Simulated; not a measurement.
# K4OF2, r2SCAN: a self-consistent calculation at fixed positions

Program: an electronic-structure code (development build), plane waves with its own PAW datasets. The cell is a known structure type with other elements put in, at an estimated volume. It was generated, and needn't be a real material.

## Input

Lengths are in Å, energies in eV and positions fractional. Keys for the starting density, mixing and convergence are left out.

```yaml
crystal:
  lattice:
    - [0.0, 4.88287, 0.0]
    - [4.88287, 0.0, 0.0]
    - [2.441435, 2.441435, -7.842488]
  atoms:
    - { symbol: K, position: [0.5, 0.0, 0.0] }
    - { symbol: K, position: [0.0, 0.5, 0.0] }
    - { symbol: K, position: [0.1553, 0.1553, 0.6894] }
    - { symbol: K, position: [0.8447, 0.8447, 0.3106] }
    - { symbol: O, position: [0.0, 0.0, 0.0] }
    - { symbol: F, position: [0.3539, 0.3539, 0.2922] }
    - { symbol: F, position: [0.6461, 0.6461, 0.7078] }
kpoints:
  mp_grid: { grid: [4, 4, 3], shift: [0.5, 0.5, 0.5] }
magnetization:
  spin_polarized: false
scf:
  occupations: { method: methfessel_paxton, width: 0.0946 }
  lower_state_search: "off"
hamiltonian:
  pseudopotentials: { kind: paw }
  xc: r2scan
basis:
  ecutwfc: 500
```

## Result

- Free energy: -8362.7872 eV per cell, -1194.6839 eV per atom (its zero depends on the PAW datasets)
- Energy extrapolated to zero smearing: -8362.7872 eV per cell
- Valence electrons: 56
- k-points at the start of the run: 16
- Spin: not polarised

Electrons near each atom are the smooth valence density's integral over a sphere (radii in Å: K 1.40, O 0.95, F 0.96). The spheres may overlap, only waves up to 11 Å⁻¹ are summed, and the values aren't ionic charges.

| Atom | Electrons |
|---|---|
| K 1 | 7.94 |
| K 2 | 7.94 |
| K 3 | 7.86 |
| K 4 | 7.86 |
| O 5 | 5.69 |
| F 6 | 6.65 |
| F 7 | 6.65 |

Long-wave Fourier components of the smooth valence density, as its integral over the cell times exp(-iG·r), in electrons:

| h k l | d, Å | Re | Im |
|---|---|---|---|
| 0 0 1 | 7.843 | 12.6 | 0.00 |
| 0 1 0 | 4.662 | 5.37 | 0.00 |
| 0 1 1 | 4.662 | 5.37 | 0.00 |
| 1 0 0 | 4.662 | 5.37 | 0.00 |
| 1 0 1 | 4.662 | 5.37 | 0.00 |
| 0 0 2 | 3.921 | -1.87 | 0.00 |
| 0 1 2 | 3.569 | 5.31 | 0.00 |
| 0 1 -1 | 3.569 | 5.31 | 0.00 |
| 1 0 2 | 3.569 | 5.31 | 0.00 |
| 1 0 -1 | 3.569 | 5.31 | 0.00 |
| 1 1 1 | 3.453 | 17.3 | 0.00 |
| 1 -1 0 | 3.453 | 17.3 | 0.00 |
| 1 1 0 | 3.160 | -12.8 | 0.00 |
| 1 1 2 | 3.160 | -12.8 | 0.00 |

This state isn't known to be the ground state.
